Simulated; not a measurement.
# I2Te2Br2, PBE: a self-consistent calculation at fixed positions

Program: an electronic-structure code (development build), plane waves with its own PAW datasets. The cell is a known structure type with other elements put in, then strained and with its atoms displaced. It was generated, and needn't be a real material.

## Input

Lengths are in Å, energies in eV and positions fractional. Keys for the starting density, mixing and convergence are left out.

```yaml
crystal:
  lattice:
    - [4.424464, 0.005888, 0.108829]
    - [0.005251, 3.908925, -0.006775]
    - [0.232467, -0.016227, 9.351684]
  atoms:
    - { symbol: I, position: [0.018087, 0.483188, 0.115319] }
    - { symbol: I, position: [0.499948, 0.031479, 0.869435] }
    - { symbol: Te, position: [0.019068, 0.03294, 0.992033] }
    - { symbol: Te, position: [0.488966, 0.471207, 0.010261] }
    - { symbol: Br, position: [0.012299, 0.001626, 0.330592] }
    - { symbol: Br, position: [0.508662, 0.505738, 0.658481] }
kpoints:
  mp_grid: { grid: [4, 5, 2], shift: [0.5, 0.0, 0.0] }
magnetization:
  spin_polarized: false
scf:
  occupations: { method: fermi_dirac }
  lower_state_search: "off"
hamiltonian:
  pseudopotentials: { kind: paw }
  xc: pbe
basis:
  ecutwfc: 420
```

## Result

- Free energy: -34523.4784 eV per cell, -5753.9131 eV per atom (its zero depends on the PAW datasets)
- Energy extrapolated to zero smearing: -34523.4165 eV per cell
- Valence electrons: 80
- k-points at the start of the run: 20
- Spin: not polarised

Electrons near each atom are the smooth valence density's integral over a sphere (radii in Å: I 1.40, Te 1.40, Br 1.40). The spheres may overlap, only waves up to 11 Å⁻¹ are summed, and the values aren't ionic charges.

| Atom | Electrons |
|---|---|
| I 1 | 16.33 |
| I 2 | 16.06 |
| Te 3 | 15.56 |
| Te 4 | 15.50 |
| Br 5 | 6.12 |
| Br 6 | 6.11 |

Long-wave Fourier components of the smooth valence density, as its integral over the cell times exp(-iG·r), in electrons:

| h k l | d, Å | Re | Im |
|---|---|---|---|
| 0 0 1 | 9.343 | 45.8 | 0.64 |
| 0 0 2 | 4.671 | 21.0 | -0.58 |
| 1 0 0 | 4.420 | -0.15 | -3.88 |
| 1 0 1 | 4.074 | -0.44 | -26.5 |
| 1 0 -1 | 3.921 | 2.30 | 19.5 |
| 0 1 0 | 3.909 | -0.18 | -7.94 |
| 0 1 -1 | 3.611 | -1.36 | -17.1 |
| 0 1 1 | 3.602 | 0.01 | 3.67 |
| 1 0 2 | 3.293 | 0.85 | -15.3 |
| 1 0 -2 | 3.134 | 2.39 | 11.2 |
| 0 0 3 | 3.114 | 11.5 | -1.80 |
| 0 1 -2 | 3.003 | -3.29 | -30.6 |
| 0 1 2 | 2.993 | -1.25 | 23.2 |
| 1 1 0 | 2.932 | 3.53 | 0.85 |

This state isn't known to be the ground state.
